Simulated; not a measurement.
# Ba3P3Na3, r2SCAN: a self-consistent calculation at fixed positions

Program: an electronic-structure code (development build), plane waves with its own PAW datasets. The cell matches entry 8104015 of the Crystallography Open Database, at 1.049 times its volume per atom.

## Input

Lengths are in Å, energies in eV and positions fractional. Keys for the starting density, mixing and convergence are left out.

```yaml
crystal:
  lattice:
    - [4.033708, 6.986586, 0.0]
    - [-4.033708, 6.986586, 0.0]
    - [0.0, 0.0, 4.751038]
  atoms:
    - { symbol: Ba, position: [0.58525, 0.41475, 0.5] }
    - { symbol: Ba, position: [0.41475, 0.0, 0.5] }
    - { symbol: Ba, position: [0.0, 0.58525, 0.5] }
    - { symbol: P, position: [0.33333, 0.33334, 0.0] }
    - { symbol: P, position: [0.66667, 0.66666, 0.0] }
    - { symbol: Na, position: [0.238, 0.762, 0.0] }
    - { symbol: Na, position: [0.762, 0.0, 0.0] }
    - { symbol: Na, position: [0.0, 0.238, 0.0] }
    - { symbol: P, position: [0.0, 0.0, 0.5] }
kpoints:
  mp_grid: { grid: [3, 3, 4], shift: [0.0, 0.0, 0.0] }
magnetization:
  spin_polarized: false
scf:
  occupations: { method: fermi_dirac, width: 0.09 }
  lower_state_search: "off"
hamiltonian:
  pseudopotentials: { kind: paw }
  xc: r2scan
basis:
  ecutwfc: 500
```

## Result

- Free energy: -24645.4763 eV per cell, -2738.3863 eV per atom (its zero depends on the PAW datasets)
- Energy extrapolated to zero smearing: -24645.4762 eV per cell
- Valence electrons: 72
- k-points at the start of the run: 9
- Spin: not polarised

Electrons near each atom are the smooth valence density's integral over a sphere (radii in Å: Ba 1.40, P 1.39, Na 1.40). The spheres may overlap, only waves up to 11 Å⁻¹ are summed, and the values aren't ionic charges.

| Atom | Electrons |
|---|---|
| Ba 1 | 7.35 |
| Ba 2 | 7.35 |
| Ba 3 | 7.35 |
| P 4 | 4.35 |
| P 5 | 4.35 |
| Na 6 | 8.28 |
| Na 7 | 8.28 |
| Na 8 | 8.28 |
| P 9 | 4.32 |

Long-wave Fourier components of the smooth valence density, as its integral over the cell times exp(-iG·r), in electrons:

| h k l | d, Å | Re | Im |
|---|---|---|---|
| 1 1 0 | 6.987 | 3.85 | 0.00 |
| 0 1 0 | 6.987 | 3.85 | 0.00 |
| 1 0 0 | 6.987 | 3.85 | 0.00 |
| 0 0 1 | 4.751 | 8.43 | 0.00 |
| 1 2 0 | 4.034 | -3.28 | 3.65 |
| 2 1 0 | 4.034 | -3.28 | -3.65 |
| 1 -1 0 | 4.034 | -3.28 | 3.65 |
| 0 1 1 | 3.929 | 6.07 | 0.00 |
| 0 1 -1 | 3.929 | 6.07 | 0.00 |
| 1 0 1 | 3.929 | 6.07 | 0.00 |
| 1 0 -1 | 3.929 | 6.07 | 0.00 |
| 1 1 1 | 3.929 | 6.07 | 0.00 |
| 1 1 -1 | 3.929 | 6.07 | 0.00 |
| 2 2 0 | 3.493 | 1.69 | 0.00 |

This state isn't known to be the ground state.
